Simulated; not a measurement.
# AgNMn3, a composed functional: a self-consistent calculation at fixed positions

Program: an electronic-structure code (development build), plane waves with its own PAW datasets. The cell is strained, with displaced atoms. It was generated, and needn't be a real material.

## Input

Lengths are in Å, energies in eV and positions fractional. Keys for the starting density, mixing and convergence are left out.

```yaml
crystal:
  lattice:
    - [3.971763, 0.003474, 0.001579]
    - [0.003474, 3.980341, 0.011423]
    - [0.001579, 0.011423, 3.987413]
  atoms:
    - { symbol: Ag, position: [0.982601, 0.95768, 0.018708], spin: 0.0 }
    - { symbol: "N", position: [0.492214, 0.489476, 0.49667], spin: 0.0 }
    - { symbol: Mn, position: [0.946826, 0.517629, 0.512472], spin: 4.5 }
    - { symbol: Mn, position: [0.47099, 0.021931, 0.436438], spin: -4.5 }
    - { symbol: Mn, position: [0.510883, 0.444777, 0.985553], spin: 4.5 }
kpoints:
  mp_grid: { grid: [5, 5, 5], shift: [0, 0, 0] }
magnetization:
  spin_polarized: true
scf:
  occupations: { method: fermi_dirac, width: 0.0151 }
hamiltonian:
  pseudopotentials: { kind: paw }
  xc: { preset: r2scan0, exx: 0.239 }
basis:
  ecutwfc: 500
```

## Result

- Free energy: -19696.1122 eV per cell, -3939.2224 eV per atom (its zero depends on the PAW datasets)
- Energy extrapolated to zero smearing: -19696.1122 eV per cell
- Valence electrons: 69
- k-points at the start of the run: 63
- Spin: collinear
- Total spin moment of the cell: about 3.7 μB

Electrons near each atom are the smooth valence density's integral over a sphere (radii in Å: Ag 1.40, N 1.02, Mn 1.40). The spheres may overlap, only waves up to 11 Å⁻¹ are summed, and the values aren't ionic charges. The spin moments are the program's own, from other spheres that don't overlap.

| Atom | Electrons | Spin moment, μB |
|---|---|---|
| Ag 1 | 18.43 | 0.00 |
| N 2 | 5.26 | -0.05 |
| Mn 3 | 14.84 | 3.33 |
| Mn 4 | 14.76 | -3.51 |
| Mn 5 | 14.70 | 3.56 |

Long-wave Fourier components of the smooth valence density, as its integral over the cell times exp(-iG·r), in electrons:

| h k l | d, Å | Re | Im |
|---|---|---|---|
| 0 0 1 | 3.987 | -0.16 | -4.48 |
| 0 1 0 | 3.980 | -0.85 | -0.74 |
| 1 0 0 | 3.972 | -1.51 | 4.02 |
| 0 1 1 | 2.825 | 6.32 | -6.63 |
| 1 0 1 | 2.815 | 4.01 | 2.82 |
| 1 1 0 | 2.814 | 4.34 | 4.87 |
| 1 0 -1 | 2.813 | 5.75 | -1.77 |
| 1 -1 0 | 2.809 | 5.81 | -13.4 |
| 0 1 -1 | 2.809 | 6.19 | 6.91 |
| 1 1 1 | 2.304 | 31.1 | 10.2 |
| 1 -1 -1 | 2.300 | 30.6 | -0.82 |
| 1 1 -1 | 2.294 | 30.5 | 5.58 |
| 1 -1 1 | 2.293 | 29.3 | 3.29 |
| 0 0 2 | 1.994 | 30.3 | 3.72 |

This state isn't known to be the ground state.
